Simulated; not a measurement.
# F8Ti4Mg2, a composed functional: a self-consistent calculation at fixed positions

Program: an electronic-structure code (development build), plane waves with its own PAW datasets. The cell is a known structure type with other elements put in, at an estimated volume. It was generated, and needn't be a real material.

## Input

Lengths are in Å, energies in eV and positions fractional. Keys for the starting density, mixing and convergence are left out.

```yaml
crystal:
  lattice:
    - [0.0, 4.41423971, 4.41423971]
    - [4.41423971, 0.0, 4.41423971]
    - [4.41423971, 4.41423971, 0.0]
  atoms:
    - { symbol: F, position: [0.375, 0.375, 0.375] }
    - { symbol: F, position: [0.375, 0.875, 0.875] }
    - { symbol: F, position: [0.375, 0.375, 0.875] }
    - { symbol: F, position: [0.875, 0.375, 0.875] }
    - { symbol: F, position: [0.875, 0.375, 0.375] }
    - { symbol: F, position: [0.875, 0.875, 0.875] }
    - { symbol: F, position: [0.375, 0.875, 0.375] }
    - { symbol: F, position: [0.875, 0.875, 0.375] }
    - { symbol: Ti, position: [0.625, 0.625, 0.625] }
    - { symbol: Ti, position: [0.125, 0.625, 0.625] }
    - { symbol: Ti, position: [0.625, 0.625, 0.125] }
    - { symbol: Ti, position: [0.625, 0.125, 0.625] }
    - { symbol: Mg, position: [0.0, 0.0, 0.0] }
    - { symbol: Mg, position: [0.25, 0.25, 0.25] }
kpoints:
  mp_grid: { grid: [4, 4, 4], shift: [0.0, 0.0, 0.0] }
magnetization:
  spin_polarized: false
scf:
  occupations: { method: methfessel_paxton, width: 0.036 }
  lower_state_search: "off"
hamiltonian:
  pseudopotentials: { kind: paw }
  xc:
    exchange: { pbe: { weight: 1.0, kappa: 1.163, mu: 0.1593 } }
    correlation: pbe
basis:
  ecutwfc: 420
```

## Result

- Free energy: -20196.4576 eV per cell, -1442.6041 eV per atom (its zero depends on the PAW datasets)
- Energy extrapolated to zero smearing: -20196.4577 eV per cell
- Valence electrons: 124
- k-points at the start of the run: 8
- Spin: not polarised

Electrons near each atom are the smooth valence density's integral over a sphere (radii in Å: F 0.96, Ti 1.40, Mg 1.40). The spheres may overlap, only waves up to 11 Å⁻¹ are summed, and the values aren't ionic charges.

| Atom | Electrons |
|---|---|
| F 1 | 6.76 |
| F 2 | 6.76 |
| F 3 | 6.76 |
| F 4 | 6.76 |
| F 5 | 6.76 |
| F 6 | 6.76 |
| F 7 | 6.76 |
| F 8 | 6.76 |
| Ti 9 | 10.99 |
| Ti 10 | 10.99 |
| Ti 11 | 10.99 |
| Ti 12 | 10.99 |
| Mg 13 | 9.91 |
| Mg 14 | 9.91 |

Long-wave Fourier components of the smooth valence density, as its integral over the cell times exp(-iG·r), in electrons:

| h k l | d, Å | Re | Im |
|---|---|---|---|
| 0 0 1 | 5.097 | -5.45 | 5.45 |
| 0 1 0 | 5.097 | -5.45 | 5.45 |
| 1 0 0 | 5.097 | -5.45 | 5.45 |
| 1 1 1 | 5.097 | -5.45 | -5.45 |
| 0 1 -1 | 3.121 | 14.5 | 0.00 |
| 1 0 -1 | 3.121 | 14.5 | 0.00 |
| 1 1 2 | 3.121 | 14.5 | 0.00 |
| 1 2 1 | 3.121 | 14.5 | 0.00 |
| 1 -1 0 | 3.121 | 14.5 | 0.00 |
| 2 1 1 | 3.121 | 14.5 | 0.00 |
| 1 1 -1 | 2.662 | 16.1 | -16.1 |
| 1 2 0 | 2.662 | 16.1 | 16.1 |
| 2 1 0 | 2.662 | 16.1 | 16.1 |
| 2 2 1 | 2.662 | 16.1 | -16.1 |

This state isn't known to be the ground state.
